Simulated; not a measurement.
# Hg2I2, PBEsol: a self-consistent calculation at fixed positions

Program: an electronic-structure code (development build), plane waves with its own PAW datasets. The cell is strained, with displaced atoms. It was generated, and needn't be a real material.

## Input

Lengths are in Å, energies in eV and positions fractional. Keys for the starting density, mixing and convergence are left out.

```yaml
crystal:
  lattice:
    - [-0.004316, 4.990202, 0.011032]
    - [4.982232, -0.004316, 0.017336]
    - [2.468504, 2.479927, -5.94322]
  atoms:
    - { symbol: Hg, position: [0.114244, 0.105807, 0.796459] }
    - { symbol: Hg, position: [0.892534, 0.894946, 0.206659] }
    - { symbol: I, position: [0.355791, 0.373471, 0.282799] }
    - { symbol: I, position: [0.647717, 0.665648, 0.707395] }
kpoints:
  mp_grid: { grid: [4, 4, 3], shift: [0.0, 0.0, 0.5] }
magnetization:
  spin_polarized: false
scf:
  occupations: { method: fermi_dirac }
  lower_state_search: "off"
hamiltonian:
  pseudopotentials: { kind: paw }
  xc: pbesol
basis:
  ecutwfc: 420
```

## Result

- Free energy: -42201.0895 eV per cell, -10550.2724 eV per atom (its zero depends on the PAW datasets)
- Energy extrapolated to zero smearing: -42201.0893 eV per cell
- Valence electrons: 74
- k-points at the start of the run: 26
- Spin: not polarised

Electrons near each atom are the smooth valence density's integral over a sphere (radii in Å: Hg 1.40, I 1.40). The spheres may overlap, only waves up to 11 Å⁻¹ are summed, and the values aren't ionic charges.

| Atom | Electrons |
|---|---|
| Hg 1 | 18.54 |
| Hg 2 | 18.55 |
| I 3 | 15.00 |
| I 4 | 15.00 |

Long-wave Fourier components of the smooth valence density, as its integral over the cell times exp(-iG·r), in electrons:

| h k l | d, Å | Re | Im |
|---|---|---|---|
| 0 0 1 | 5.957 | 2.87 | -0.31 |
| 1 0 0 | 4.610 | 8.48 | -0.35 |
| 0 1 0 | 4.608 | 9.31 | 1.91 |
| 1 0 1 | 4.596 | 9.92 | -1.15 |
| 0 1 1 | 4.585 | 9.35 | 1.22 |
| 1 -1 0 | 3.529 | 50.7 | 2.02 |
| 1 1 1 | 3.523 | 50.6 | -3.28 |
| 0 1 -1 | 3.116 | 9.46 | -3.01 |
| 1 0 -1 | 3.114 | 8.85 | -0.69 |
| 1 0 2 | 3.101 | 11.1 | 1.27 |
| 0 1 2 | 3.095 | 10.2 | -0.96 |
| 1 1 0 | 3.043 | 0.10 | 0.59 |
| 1 -1 1 | 3.038 | 3.15 | -0.92 |
| 1 -1 -1 | 3.034 | 1.51 | -0.45 |

This state isn't known to be the ground state.
